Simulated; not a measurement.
# Sn10Y4, r2SCAN: a self-consistent calculation at fixed positions

Program: an electronic-structure code (development build), plane waves with its own PAW datasets. The cell is a crystal's, with a point defect. It was generated, and needn't be a real material.

## Input

Lengths are in Å, energies in eV and positions fractional. Keys for the starting density, mixing and convergence are left out.

```yaml
crystal:
  lattice:
    - [10.305292, -0.39406, -0.056657]
    - [-0.39406, 10.372544, 0.012908]
    - [-0.016978, 0.003868, 3.248392]
  atoms:
    - { symbol: Sn, position: [0.0215, 0.494097, 0.04298] }
    - { symbol: Sn, position: [0.495144, 0.004815, 0.00664] }
    - { symbol: "Y", position: [0.147786, 0.688176, 0.587369] }
    - { symbol: Sn, position: [0.343073, 0.160189, 0.536894] }
    - { symbol: "Y", position: [0.867021, 0.348062, 0.573894] }
    - { symbol: "Y", position: [0.688891, 0.845399, 0.560525] }
    - { symbol: Sn, position: [0.061534, 0.202768, 0.043105] }
    - { symbol: "Y", position: [0.786822, 0.082096, 0.022793] }
    - { symbol: Sn, position: [0.93926, 0.78547, 0.984454] }
    - { symbol: Sn, position: [0.231814, 0.917977, 0.081567] }
    - { symbol: Sn, position: [0.586309, 0.251413, 0.981695] }
    - { symbol: Sn, position: [0.331049, 0.413773, 0.819695] }
    - { symbol: Sn, position: [0.434244, 0.672936, 0.062551] }
    - { symbol: Sn, position: [0.724996, 0.529851, 0.943501] }
kpoints:
  mp_grid: { grid: [2, 2, 6], shift: [0.0, 0.5, 0.5] }
magnetization:
  spin_polarized: false
scf:
  occupations: { method: fermi_dirac }
  lower_state_search: "off"
hamiltonian:
  pseudopotentials: { kind: paw }
  xc: r2scan
basis:
  ecutwfc: 500
```

## Result

- Free energy: -75821.8663 eV per cell, -5415.8476 eV per atom (its zero depends on the PAW datasets)
- Energy extrapolated to zero smearing: -75821.7196 eV per cell
- Valence electrons: 184
- k-points at the start of the run: 12
- Spin: not polarised

Electrons near each atom are the smooth valence density's integral over a sphere (radii in Å: Sn 1.40, Y 1.40). The spheres may overlap, only waves up to 11 Å⁻¹ are summed, and the values aren't ionic charges.

| Atom | Electrons |
|---|---|
| Sn 1 | 12.66 |
| Sn 2 | 12.54 |
| Y 3 | 9.19 |
| Sn 4 | 12.37 |
| Y 5 | 9.34 |
| Y 6 | 9.03 |
| Sn 7 | 12.27 |
| Y 8 | 9.18 |
| Sn 9 | 12.38 |
| Sn 10 | 12.34 |
| Sn 11 | 12.44 |
| Sn 12 | 12.20 |
| Sn 13 | 12.20 |
| Sn 14 | 12.27 |

Long-wave Fourier components of the smooth valence density, as its integral over the cell times exp(-iG·r), in electrons:

| h k l | d, Å | Re | Im |
|---|---|---|---|
| 0 1 0 | 10.350 | -0.39 | -6.66 |
| 1 0 0 | 10.283 | -1.83 | -4.61 |
| 1 -1 0 | 7.589 | -16.2 | -10.4 |
| 1 1 0 | 7.032 | -13.5 | 1.90 |
| 0 2 0 | 5.175 | -5.32 | -2.42 |
| 2 0 0 | 5.141 | 3.00 | 8.09 |
| 1 -2 0 | 4.771 | -2.31 | -5.60 |
| 2 -1 0 | 4.751 | -6.71 | -1.61 |
| 1 2 0 | 4.487 | -10.6 | 10.4 |
| 2 1 0 | 4.471 | -0.58 | -5.86 |
| 2 -2 0 | 3.795 | -12.4 | 14.2 |
| 2 2 0 | 3.516 | -17.3 | -6.70 |
| 0 3 0 | 3.450 | -13.7 | -0.27 |
| 3 0 0 | 3.428 | 14.3 | -10.5 |

This state isn't known to be the ground state.
